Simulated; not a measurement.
# Hg2F4S, PBE: a self-consistent calculation at fixed positions

Program: an electronic-structure code (development build), plane waves with its own PAW datasets. The cell is a crystal's, with a point defect. It was generated, and needn't be a real material.

## Input

Lengths are in Å, energies in eV and positions fractional. Keys for the starting density, mixing and convergence are left out.

```yaml
crystal:
  lattice:
    - [-2.970886, 5.853491, 2.921996]
    - [2.991722, 0.015459, 2.911914]
    - [2.958337, 2.896048, 0.048845]
  atoms:
    - { symbol: Hg, position: [0.022382, 0.049908, 0.013307] }
    - { symbol: Hg, position: [0.488443, 0.547586, 0.031958] }
    - { symbol: F, position: [0.1314, 0.430057, 0.222778] }
    - { symbol: F, position: [0.614232, 0.899529, 0.253259] }
    - { symbol: F, position: [0.326771, 0.148965, 0.728504] }
    - { symbol: F, position: [0.871242, 0.607013, 0.78897] }
    - { symbol: S, position: [0.789011, 0.275034, 0.594168] }
kpoints:
  mp_grid: { grid: [3, 5, 5], shift: [0.5, 0.5, 0.5] }
magnetization:
  spin_polarized: true
scf:
  occupations: { method: fermi_dirac }
hamiltonian:
  pseudopotentials: { kind: paw }
  xc: pbe
total_charge: 1
basis:
  ecutwfc: 420
```

## Result

- Free energy: -31764.4037 eV per cell, -4537.7720 eV per atom (its zero depends on the PAW datasets)
- Energy extrapolated to zero smearing: -31764.3526 eV per cell
- Valence electrons: 73
- k-points at the start of the run: 38
- Spin: collinear, with every site's spin moment under 0.01 μB

Electrons near each atom are the smooth valence density's integral over a sphere (radii in Å: Hg 1.40, F 0.96, S 1.32). The spheres may overlap, only waves up to 11 Å⁻¹ are summed, and the values aren't ionic charges.

| Atom | Electrons |
|---|---|
| Hg 1 | 18.35 |
| Hg 2 | 18.14 |
| F 3 | 6.58 |
| F 4 | 6.55 |
| F 5 | 6.62 |
| F 6 | 6.56 |
| S 7 | 4.77 |

Long-wave Fourier components of the smooth valence density, as its integral over the cell times exp(-iG·r), in electrons:

| h k l | d, Å | Re | Im |
|---|---|---|---|
| 1 0 0 | 6.774 | 2.06 | -0.71 |
| 0 1 1 | 3.579 | 2.34 | 4.19 |
| 0 1 0 | 3.494 | -2.13 | -3.27 |
| 1 0 1 | 3.481 | 0.37 | -0.70 |
| 1 1 1 | 3.403 | 25.4 | -9.99 |
| 2 0 0 | 3.387 | 20.8 | -1.39 |
| 1 -1 0 | 3.378 | 22.2 | 7.75 |
| 0 0 1 | 3.327 | 25.6 | -2.34 |
| 1 -1 -1 | 2.970 | 3.39 | 6.41 |
| 2 0 1 | 2.907 | 4.76 | -10.6 |
| 1 1 0 | 2.889 | 3.97 | -7.93 |
| 2 -1 0 | 2.702 | -1.18 | -9.82 |
| 2 1 1 | 2.690 | -4.67 | -7.47 |
| 1 0 -1 | 2.656 | 2.24 | -6.07 |

This state isn't known to be the ground state.
